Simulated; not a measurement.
# Si3BiO6, a composed functional: a self-consistent calculation at fixed positions

Program: an electronic-structure code (development build), plane waves with its own PAW datasets. The cell is a known structure type with other elements put in, at an estimated volume. It was generated, and needn't be a real material.

## Input

Lengths are in Å, energies in eV and positions fractional. Keys for the starting density, mixing and convergence are left out.

```yaml
crystal:
  lattice:
    - [3.819084, 2.679692, 0.0]
    - [3.819084, -2.679692, 0.0]
    - [1.880904, 0.0, -6.727567]
  atoms:
    - { symbol: Si, position: [0.709, 0.291, 0.5] }
    - { symbol: Si, position: [0.308, 0.196, 0.306] }
    - { symbol: Si, position: [0.804, 0.692, 0.694] }
    - { symbol: Bi, position: [0.0, 0.0, 0.0] }
    - { symbol: O, position: [0.395, 0.313, 0.451] }
    - { symbol: O, position: [0.687, 0.605, 0.549] }
    - { symbol: O, position: [0.498, 0.086, 0.124] }
    - { symbol: O, position: [0.914, 0.502, 0.876] }
    - { symbol: O, position: [0.793, 0.023, 0.684] }
    - { symbol: O, position: [0.977, 0.207, 0.316] }
kpoints:
  mp_grid: { grid: [4, 4, 3], shift: [0.5, 0.5, 0.0] }
magnetization:
  spin_polarized: false
scf:
  occupations: { method: fermi_dirac }
  lower_state_search: "off"
hamiltonian:
  pseudopotentials: { kind: paw }
  xc:
    exchange: { pbe: { weight: 1.0, kappa: 1.216, mu: 0.2676 } }
    correlation: lyp
total_charge: -2
basis:
  ecutwfc: 420
```

## Result

- Free energy: -17834.4613 eV per cell, -1783.4461 eV per atom (its zero depends on the PAW datasets)
- Energy extrapolated to zero smearing: -17834.4008 eV per cell
- Valence electrons: 65
- k-points at the start of the run: 16
- Spin: not polarised

Electrons near each atom are the smooth valence density's integral over a sphere (radii in Å: Si 1.40, Bi 1.40, O 0.95). The spheres may overlap, only waves up to 11 Å⁻¹ are summed, and the values aren't ionic charges.

| Atom | Electrons |
|---|---|
| Si 1 | 8.51 |
| Si 2 | 8.78 |
| Si 3 | 8.78 |
| Bi 4 | 13.02 |
| O 5 | 6.25 |
| O 6 | 6.25 |
| O 7 | 6.00 |
| O 8 | 6.00 |
| O 9 | 6.17 |
| O 10 | 6.17 |

Long-wave Fourier components of the smooth valence density, as its integral over the cell times exp(-iG·r), in electrons:

| h k l | d, Å | Re | Im |
|---|---|---|---|
| 0 0 1 | 6.728 | 0.83 | 0.00 |
| 0 1 0 | 4.332 | 9.85 | -11.6 |
| 1 0 0 | 4.332 | 9.85 | 11.6 |
| 0 1 1 | 3.937 | 1.84 | -1.47 |
| 1 0 1 | 3.937 | 1.84 | 1.47 |
| 1 1 0 | 3.678 | 0.74 | 0.00 |
| 1 1 1 | 3.670 | 2.26 | 0.00 |
| 0 1 -1 | 3.405 | 21.6 | 7.69 |
| 1 0 -1 | 3.405 | 21.6 | -7.69 |
| 0 0 2 | 3.364 | 9.36 | 0.00 |
| 1 1 -1 | 2.914 | 4.09 | 0.00 |
| 1 1 2 | 2.902 | 11.4 | 0.00 |
| 0 1 2 | 2.888 | 4.68 | -7.83 |
| 1 0 2 | 2.888 | 4.68 | 7.83 |

This state isn't known to be the ground state.
